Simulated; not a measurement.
# V2O8Tm2, a composed functional: a self-consistent calculation at fixed positions

Program: an electronic-structure code (development build), plane waves with its own PAW datasets. The cell is a known structure type with other elements put in, at an estimated volume. It was generated, and needn't be a real material.

## Input

Lengths are in Å, energies in eV and positions fractional. Keys for the starting density, mixing and convergence are left out.

```yaml
crystal:
  lattice:
    - [-3.56257046, 3.56257046, 3.14795342]
    - [3.56257046, -3.56257046, 3.14795342]
    - [3.56257046, 3.56257046, -3.14795342]
  atoms:
    - { symbol: V, position: [0.5, 0.5, 0.0] }
    - { symbol: V, position: [0.25, 0.75, 0.5] }
    - { symbol: O, position: [0.514, 0.328, 0.186] }
    - { symbol: O, position: [0.078, 0.392, 0.314] }
    - { symbol: O, position: [0.142, 0.328, 0.814] }
    - { symbol: O, position: [0.078, 0.764, 0.686] }
    - { symbol: O, position: [0.236, 0.922, 0.314] }
    - { symbol: O, position: [0.672, 0.486, 0.814] }
    - { symbol: O, position: [0.608, 0.922, 0.686] }
    - { symbol: O, position: [0.672, 0.858, 0.186] }
    - { symbol: Tm, position: [0.0, 0.0, 0.0] }
    - { symbol: Tm, position: [0.75, 0.25, 0.5] }
kpoints:
  mp_grid: { grid: [4, 4, 4], shift: [0.5, 0.5, 0.5] }
magnetization:
  spin_polarized: false
scf:
  occupations: { method: fermi_dirac }
  lower_state_search: "off"
hamiltonian:
  pseudopotentials: { kind: paw }
  xc: { exchange: rpbe, correlation: pbe }
basis:
  ecutwfc: 420
```

## Result

- Free energy: -36247.0212 eV per cell, -3020.5851 eV per atom (its zero depends on the PAW datasets)
- Energy extrapolated to zero smearing: -36246.5050 eV per cell
- Valence electrons: 120
- k-points at the start of the run: 11
- Spin: not polarised

Electrons near each atom are the smooth valence density's integral over a sphere (radii in Å: V 1.40, O 0.95, Tm 1.40). The spheres may overlap, only waves up to 11 Å⁻¹ are summed, and the values aren't ionic charges.

| Atom | Electrons |
|---|---|
| V 1 | 14.87 |
| V 2 | 14.87 |
| O 3 | 5.74 |
| O 4 | 5.74 |
| O 5 | 5.74 |
| O 6 | 5.74 |
| O 7 | 5.74 |
| O 8 | 5.74 |
| O 9 | 5.74 |
| O 10 | 5.74 |
| Tm 11 | 20.80 |
| Tm 12 | 20.80 |

Long-wave Fourier components of the smooth valence density, as its integral over the cell times exp(-iG·r), in electrons:

| h k l | d, Å | Re | Im |
|---|---|---|---|
| 0 1 0 | 4.718 | 7.37 | -7.37 |
| 0 1 -1 | 4.718 | 7.37 | 7.37 |
| 1 0 0 | 4.718 | 7.37 | 7.37 |
| 1 0 -1 | 4.718 | 7.37 | -7.37 |
| 1 -1 1 | 3.563 | 58.3 | 0.00 |
| 1 -1 -1 | 3.563 | 58.3 | 0.00 |
| 0 1 1 | 2.843 | 0.23 | 0.23 |
| 0 1 -2 | 2.843 | 0.23 | -0.23 |
| 1 0 1 | 2.843 | 0.23 | -0.23 |
| 1 0 -2 | 2.843 | 0.23 | 0.23 |
| 1 -2 0 | 2.843 | 0.23 | -0.23 |
| 1 -2 1 | 2.843 | 0.23 | 0.23 |
| 2 -1 0 | 2.843 | 0.23 | -0.23 |
| 2 -1 -1 | 2.843 | 0.23 | 0.23 |

This state isn't known to be the ground state.
